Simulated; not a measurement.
# Ni2F4, PBE: a self-consistent calculation at fixed positions

Program: an electronic-structure code (development build), plane waves with its own PAW datasets. The cell is a known structure type with other elements put in, at an estimated volume. It was generated, and needn't be a real material.

## Input

Lengths are in Å, energies in eV and positions fractional. Keys for the starting density, mixing and convergence are left out.

```yaml
crystal:
  lattice:
    - [4.747838, 0.0, 0.0]
    - [0.0, 4.747838, 0.0]
    - [0.0, 0.0, 3.214669]
  atoms:
    - { symbol: Ni, position: [0.0, 0.0, 0.0] }
    - { symbol: Ni, position: [0.5, 0.5, 0.5] }
    - { symbol: F, position: [0.30341, 0.30341, 0.0] }
    - { symbol: F, position: [0.19659, 0.80341, 0.5] }
    - { symbol: F, position: [0.69659, 0.69659, 0.0] }
    - { symbol: F, position: [0.80341, 0.19659, 0.5] }
kpoints:
  mp_grid: { grid: [4, 4, 6], shift: [0.0, 0.0, 0.0] }
magnetization:
  spin_polarized: false
scf:
  occupations: { method: fermi_dirac, width: 0.1031 }
  lower_state_search: "off"
hamiltonian:
  pseudopotentials: { kind: paw }
  xc: pbe
basis:
  ecutwfc: 420
```

## Result

- Free energy: -14910.4702 eV per cell, -2485.0784 eV per atom (its zero depends on the PAW datasets)
- Energy extrapolated to zero smearing: -14910.3495 eV per cell
- Valence electrons: 64
- k-points at the start of the run: 24
- Spin: not polarised

Electrons near each atom are the smooth valence density's integral over a sphere (radii in Å: Ni 1.38, F 0.96). The spheres may overlap, only waves up to 11 Å⁻¹ are summed, and the values aren't ionic charges.

| Atom | Electrons |
|---|---|
| Ni 1 | 17.43 |
| Ni 2 | 17.43 |
| F 3 | 6.67 |
| F 4 | 6.67 |
| F 5 | 6.67 |
| F 6 | 6.67 |

Long-wave Fourier components of the smooth valence density, as its integral over the cell times exp(-iG·r), in electrons:

| h k l | d, Å | Re | Im |
|---|---|---|---|
| 1 1 0 | 3.357 | 30.6 | 0.00 |
| 1 -1 0 | 3.357 | 30.6 | 0.00 |
| 0 1 1 | 2.662 | 18.7 | 0.00 |
| 0 1 -1 | 2.662 | 18.7 | 0.00 |
| 1 0 1 | 2.662 | 18.7 | 0.00 |
| 1 0 -1 | 2.662 | 18.7 | 0.00 |
| 0 2 0 | 2.374 | 9.24 | 0.00 |
| 2 0 0 | 2.374 | 9.24 | 0.00 |
| 1 1 1 | 2.322 | -16.3 | 0.00 |
| 1 1 -1 | 2.322 | -16.3 | 0.00 |
| 1 -1 1 | 2.322 | 16.3 | 0.00 |
| 1 -1 -1 | 2.322 | 16.3 | 0.00 |
| 1 2 0 | 2.123 | 9.92 | 0.00 |
| 1 -2 0 | 2.123 | -9.92 | 0.00 |

This state isn't known to be the ground state.
